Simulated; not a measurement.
# CsP3Zn4, BLYP: a self-consistent calculation at fixed positions

Program: an electronic-structure code (development build), plane waves with its own PAW datasets. The cell is strained, with displaced atoms. It was generated, and needn't be a real material.

## Input

Lengths are in Å, energies in eV and positions fractional. Keys for the starting density, mixing and convergence are left out.

```yaml
crystal:
  lattice:
    - [4.142893, -0.049059, -0.012507]
    - [-0.049059, 4.124948, -0.011807]
    - [-0.031633, -0.029863, 10.310337]
  atoms:
    - { symbol: Cs, position: [0.00897, 0.00201, 0.494194] }
    - { symbol: P, position: [0.507706, 0.499474, 0.279235] }
    - { symbol: P, position: [0.499146, 0.495575, 0.724679] }
    - { symbol: P, position: [0.994061, 0.003095, 0.998531] }
    - { symbol: Zn, position: [0.998514, 0.497032, 0.151703] }
    - { symbol: Zn, position: [0.498371, 9.3e-05, 0.15053] }
    - { symbol: Zn, position: [0.993886, 0.498224, 0.846505] }
    - { symbol: Zn, position: [0.495327, 0.997022, 0.845122] }
kpoints:
  mp_grid: { grid: [4, 5, 2], shift: [0.5, 0.5, 0.5] }
magnetization:
  spin_polarized: false
scf:
  occupations: { method: fermi_dirac }
  lower_state_search: "off"
hamiltonian:
  pseudopotentials: { kind: paw }
  xc: blyp
basis:
  ecutwfc: 420
```

## Result

- Free energy: -21285.0578 eV per cell, -2660.6322 eV per atom (its zero depends on the PAW datasets)
- Energy extrapolated to zero smearing: -21285.0572 eV per cell
- Valence electrons: 72
- k-points at the start of the run: 20
- Spin: not polarised

Electrons near each atom are the smooth valence density's integral over a sphere (radii in Å: Cs 1.40, P 1.39, Zn 1.40). The spheres may overlap, only waves up to 11 Å⁻¹ are summed, and the values aren't ionic charges.

| Atom | Electrons |
|---|---|
| Cs 1 | 6.70 |
| P 2 | 4.54 |
| P 3 | 4.57 |
| P 4 | 4.70 |
| Zn 5 | 11.30 |
| Zn 6 | 11.30 |
| Zn 7 | 11.33 |
| Zn 8 | 11.34 |

Long-wave Fourier components of the smooth valence density, as its integral over the cell times exp(-iG·r), in electrons:

| h k l | d, Å | Re | Im |
|---|---|---|---|
| 0 0 1 | 10.310 | 21.5 | 0.02 |
| 0 0 2 | 5.155 | -11.5 | 0.39 |
| 1 0 0 | 4.142 | 1.66 | 0.05 |
| 0 1 0 | 4.124 | 1.66 | -0.33 |
| 1 0 -1 | 3.852 | -0.73 | 0.62 |
| 0 1 -1 | 3.837 | -0.55 | 0.02 |
| 1 0 1 | 3.835 | -0.60 | 0.14 |
| 0 1 1 | 3.821 | -0.82 | -0.12 |
| 0 0 3 | 3.437 | -33.9 | -1.43 |
| 1 0 -2 | 3.239 | 9.75 | -0.51 |
| 0 1 -2 | 3.230 | 9.79 | -0.09 |
| 1 0 2 | 3.219 | 9.42 | 0.07 |
| 0 1 2 | 3.211 | 9.22 | 0.10 |
| 1 -1 0 | 2.958 | -25.1 | -0.49 |

This state isn't known to be the ground state.
